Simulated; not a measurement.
# K2F6RhNa, HSE06: a self-consistent calculation at fixed positions

Program: an electronic-structure code (development build), plane waves with its own PAW datasets. The cell is strained, with displaced atoms. It was generated, and needn't be a real material.

## Input

Lengths are in Å, energies in eV and positions fractional. Keys for the starting density, mixing and convergence are left out.

```yaml
crystal:
  lattice:
    - [0.044849, 4.262544, 4.310552]
    - [4.204081, 0.102336, 4.253065]
    - [4.410607, 4.411582, -0.10419]
  atoms:
    - { symbol: K, position: [0.238339, 0.228531, 0.285976] }
    - { symbol: K, position: [0.747166, 0.782985, 0.726252] }
    - { symbol: F, position: [0.803151, 0.253905, 0.224807] }
    - { symbol: F, position: [0.221469, 0.745383, 0.253111] }
    - { symbol: F, position: [0.24945, 0.766592, 0.765631] }
    - { symbol: F, position: [0.783733, 0.234087, 0.746365] }
    - { symbol: F, position: [0.241002, 0.244424, 0.738442] }
    - { symbol: F, position: [0.803553, 0.749099, 0.214803] }
    - { symbol: Rh, position: [0.995354, 0.002089, 0.99964] }
    - { symbol: Na, position: [0.497434, 0.501627, 0.489037] }
kpoints:
  mp_grid: { grid: [2, 2, 2], shift: [0, 0, 0] }
magnetization:
  spin_polarized: false
scf:
  occupations: { method: fermi_dirac, width: 0.0752 }
hamiltonian:
  pseudopotentials: { kind: paw }
  xc: hse06
basis:
  ecutwfc: 420
```

## Result

The hybrid ran on the mesh above. Its free energy and density were then corrected to a 4×4×4 mesh, by adding the change that a PBE run showed between the two meshes.

- Free energy: -15825.0866 eV per cell, -1582.5087 eV per atom (its zero depends on the PAW datasets)
- Valence electrons: 86
- k-points at the start of the run: 8
- Spin: not polarised

Electrons near each atom are the smooth valence density's integral over a sphere (radii in Å: K 1.40, F 0.96, Rh 1.40, Na 1.40). The spheres may overlap, only waves up to 11 Å⁻¹ are summed, and the values aren't ionic charges.

| Atom | Electrons |
|---|---|
| K 1 | 7.80 |
| K 2 | 7.80 |
| F 3 | 6.72 |
| F 4 | 6.72 |
| F 5 | 6.73 |
| F 6 | 6.73 |
| F 7 | 6.72 |
| F 8 | 6.75 |
| Rh 9 | 16.32 |
| Na 10 | 8.42 |

Long-wave Fourier components of the smooth valence density, as its integral over the cell times exp(-iG·r), in electrons:

| h k l | d, Å | Re | Im |
|---|---|---|---|
| 0 0 1 | 5.144 | 5.93 | -0.19 |
| 1 1 1 | 4.982 | 9.51 | -0.24 |
| 1 0 0 | 4.910 | 13.6 | -0.52 |
| 0 1 0 | 4.824 | 9.41 | -0.23 |
| 1 1 0 | 4.332 | 20.3 | -0.64 |
| 1 0 1 | 4.280 | 20.3 | -0.48 |
| 0 1 1 | 4.277 | 20.2 | 4.64 |
| 1 1 2 | 3.118 | 16.6 | 3.78 |
| 1 0 -1 | 3.101 | 17.6 | 5.79 |
| 0 1 -1 | 3.059 | 15.8 | -1.02 |
| 2 1 1 | 3.031 | 16.7 | -1.80 |
| 1 2 1 | 2.989 | 16.3 | 3.47 |
| 1 -1 0 | 2.941 | 16.0 | 1.65 |
| 1 1 -1 | 2.655 | 4.39 | 0.72 |

This state isn't known to be the ground state.
